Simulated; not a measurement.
# Pb2, a composed functional: a self-consistent calculation at fixed positions

Program: an electronic-structure code (development build), plane waves with its own PAW datasets. The cell is a known structure type with other elements put in, at an estimated volume. It was generated, and needn't be a real material.

## Input

Lengths are in Å, energies in eV and positions fractional. Keys for the starting density, mixing and convergence are left out.

```yaml
crystal:
  lattice:
    - [1.797418, 3.113217, 0.0]
    - [-1.797418, 3.113217, 0.0]
    - [0.0, 0.0, 5.630573]
  atoms:
    - { symbol: Pb, position: [0.33333, 0.33334, 0.25] }
    - { symbol: Pb, position: [0.66666, 0.66667, 0.75] }
kpoints:
  mp_grid: { grid: [4, 4, 2], shift: [0, 0, 0] }
magnetization:
  spin_polarized: false
scf:
  occupations: { method: gaussian, width: 0.0195 }
hamiltonian:
  pseudopotentials: { kind: paw }
  xc:
    exchange: hjs_pbesol
    correlation: pbesol
    exx: { coeff: 0.151, omega: 0.203 }
basis:
  ecutwfc: 420
```

## Result

The hybrid ran on the mesh above. Its free energy and density were then corrected to a 6×6×3 mesh, by adding the change that a PBEsol run showed between the two meshes.

- Free energy: -23561.1021 eV per cell, -11780.5510 eV per atom (its zero depends on the PAW datasets)
- Valence electrons: 28
- k-points at the start of the run: 8
- Spin: not polarised

Electrons near each atom are the smooth valence density's integral over a sphere (radii in Å: Pb 1.40). The spheres may overlap, only waves up to 11 Å⁻¹ are summed, and the values aren't ionic charges.

| Atom | Electrons |
|---|---|
| Pb 1 | 11.92 |
| Pb 2 | 11.92 |

Long-wave Fourier components of the smooth valence density, as its integral over the cell times exp(-iG·r), in electrons:

| h k l | d, Å | Re | Im |
|---|---|---|---|
| 0 1 0 | 3.113 | -7.70 | 0.00 |
| 1 0 0 | 3.113 | -7.70 | 0.00 |
| 1 1 0 | 3.113 | -7.70 | 0.00 |
| 0 0 2 | 2.815 | -13.9 | 0.00 |
| 0 1 1 | 2.724 | -11.6 | 0.00 |
| 0 1 -1 | 2.724 | 11.6 | 0.00 |
| 1 0 1 | 2.724 | -11.6 | 0.00 |
| 1 0 -1 | 2.724 | 11.6 | 0.00 |
| 1 1 1 | 2.724 | 11.6 | 0.00 |
| 1 1 -1 | 2.724 | -11.6 | 0.00 |
| 0 1 2 | 2.088 | 4.60 | 0.00 |
| 0 1 -2 | 2.088 | 4.60 | 0.00 |
| 1 0 2 | 2.088 | 4.60 | 0.00 |
| 1 0 -2 | 2.088 | 4.60 | 0.00 |

This state isn't known to be the ground state.
